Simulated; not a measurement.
# CaAl4, a composed functional: a self-consistent calculation at fixed positions

Program: an electronic-structure code (development build), plane waves with its own PAW datasets. The cell is a crystal's, with a point defect. It was generated, and needn't be a real material.

## Input

Lengths are in Å, energies in eV and positions fractional. Keys for the starting density, mixing and convergence are left out.

```yaml
crystal:
  lattice:
    - [-0.070642, 4.031436, 4.059428]
    - [4.007546, -0.091489, 4.080275]
    - [3.934951, 3.979688, -0.018894]
  atoms:
    - { symbol: Ca, position: [0.884053, 0.866242, 0.881636] }
    - { symbol: Al, position: [0.493231, 0.495916, 0.502474] }
    - { symbol: Al, position: [0.004, 0.49004, 0.508323] }
    - { symbol: Al, position: [0.48981, 0.489729, 0.00978] }
    - { symbol: Al, position: [0.493306, 0.016258, 0.51994] }
kpoints:
  mp_grid: { grid: [4, 4, 4], shift: [0.0, 0.5, 0.0] }
magnetization:
  spin_polarized: false
scf:
  occupations: { method: fermi_dirac }
  lower_state_search: "off"
hamiltonian:
  pseudopotentials: { kind: paw }
  xc: { exchange: r2scan, correlation: pbe }
basis:
  ecutwfc: 500
```

## Result

- Free energy: -3982.9796 eV per cell, -796.5959 eV per atom (its zero depends on the PAW datasets)
- Energy extrapolated to zero smearing: -3982.9462 eV per cell
- Valence electrons: 22
- k-points at the start of the run: 32
- Spin: not polarised

Electrons near each atom are the smooth valence density's integral over a sphere (radii in Å: Ca 1.40, Al 1.40). The spheres may overlap, only waves up to 11 Å⁻¹ are summed, and the values aren't ionic charges.

| Atom | Electrons |
|---|---|
| Ca 1 | 8.37 |
| Al 2 | 1.92 |
| Al 3 | 1.90 |
| Al 4 | 1.91 |
| Al 5 | 1.90 |

Long-wave Fourier components of the smooth valence density, as the integral over the cell of the density times exp(-iG·r), in electrons:

| h k l | d, Å | Re | Im |
|---|---|---|---|
| 0 1 0 | 4.742 | 1.90 | 5.14 |
| 1 0 0 | 4.710 | 2.50 | 4.66 |
| 0 0 1 | 4.629 | 2.46 | 5.18 |
| 1 1 1 | 4.601 | -2.05 | 5.12 |
| 1 1 0 | 4.079 | -0.01 | 7.14 |
| 1 0 1 | 4.049 | 0.69 | 6.80 |
| 0 1 1 | 4.005 | -0.08 | 7.07 |
| 1 -1 0 | 2.899 | 5.42 | -0.63 |
| 0 1 -1 | 2.888 | 5.40 | 0.56 |
| 2 1 1 | 2.860 | -5.34 | 0.56 |
| 1 2 1 | 2.858 | -5.43 | -0.20 |
| 1 0 -1 | 2.857 | 5.41 | -0.04 |
| 1 1 2 | 2.798 | -5.28 | 0.59 |
| 1 -1 1 | 2.472 | 3.89 | 2.72 |

This state isn't known to be the ground state.
